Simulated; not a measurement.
# S3Al7Au2, PBE: a self-consistent calculation at fixed positions

Program: an electronic-structure code (development build), plane waves with its own PAW datasets. The cell is a known structure type with other elements put in, at an estimated volume. It was generated, and needn't be a real material.

## Input

Lengths are in Å, energies in eV and positions fractional. Keys for the starting density, mixing and convergence are left out.

```yaml
crystal:
  lattice:
    - [2.688772, 4.65709, 0.0]
    - [-2.688772, 4.65709, 0.0]
    - [0.0, -3.104723, 8.495028]
  atoms:
    - { symbol: S, position: [0.0, 0.0, 0.0] }
    - { symbol: S, position: [0.1419, 0.1419, 0.4257] }
    - { symbol: S, position: [0.8581, 0.8581, 0.5743] }
    - { symbol: Al, position: [0.5859, 0.0798, 0.2516] }
    - { symbol: Al, position: [0.5859, 0.5859, 0.2516] }
    - { symbol: Al, position: [0.0798, 0.5859, 0.2516] }
    - { symbol: Al, position: [0.4141, 0.9202, 0.7484] }
    - { symbol: Al, position: [0.9202, 0.4141, 0.7484] }
    - { symbol: Al, position: [0.4141, 0.4141, 0.7484] }
    - { symbol: Al, position: [0.5, 0.5, 0.5] }
    - { symbol: Au, position: [0.3357, 0.3357, 0.0071] }
    - { symbol: Au, position: [0.6643, 0.6643, 0.9929] }
kpoints:
  mp_grid: { grid: [4, 4, 2], shift: [0.5, 0.5, 0.0] }
magnetization:
  spin_polarized: false
scf:
  occupations: { method: fermi_dirac }
  lower_state_search: "off"
hamiltonian:
  pseudopotentials: { kind: paw }
  xc: pbe
basis:
  ecutwfc: 420
```

## Result

- Free energy: -32764.5799 eV per cell, -2730.3817 eV per atom (its zero depends on the PAW datasets)
- Energy extrapolated to zero smearing: -32764.4897 eV per cell
- Valence electrons: 77
- k-points at the start of the run: 12
- Spin: not polarised

Electrons near each atom are the smooth valence density's integral over a sphere (radii in Å: S 1.32, Al 1.40, Au 1.40). The spheres may overlap, only waves up to 11 Å⁻¹ are summed, and the values aren't ionic charges.

| Atom | Electrons |
|---|---|
| S 1 | 5.03 |
| S 2 | 5.05 |
| S 3 | 5.05 |
| Al 4 | 2.15 |
| Al 5 | 2.15 |
| Al 6 | 2.15 |
| Al 7 | 2.15 |
| Al 8 | 2.15 |
| Al 9 | 2.15 |
| Al 10 | 2.15 |
| Au 11 | 18.01 |
| Au 12 | 18.01 |

Long-wave Fourier components of the smooth valence density, as its integral over the cell times exp(-iG·r), in electrons:

| h k l | d, Å | Re | Im |
|---|---|---|---|
| 0 0 1 | 8.495 | 28.6 | 0.00 |
| 1 1 -1 | 4.581 | -9.99 | 0.00 |
| 0 1 0 | 4.581 | -10.0 | 0.00 |
| 1 0 0 | 4.581 | -10.0 | 0.00 |
| 0 1 -1 | 4.374 | -11.8 | 0.00 |
| 1 1 0 | 4.374 | -11.8 | 0.00 |
| 1 0 -1 | 4.374 | -11.8 | 0.00 |
| 0 0 2 | 4.247 | 31.7 | 0.00 |
| 0 1 1 | 3.760 | -16.0 | 0.00 |
| 1 1 -2 | 3.760 | -16.0 | 0.00 |
| 1 0 1 | 3.760 | -16.0 | 0.00 |
| 0 1 -2 | 3.438 | -9.10 | 0.00 |
| 1 0 -2 | 3.438 | -9.10 | 0.00 |
| 1 1 1 | 3.438 | -9.10 | 0.00 |

This state isn't known to be the ground state.
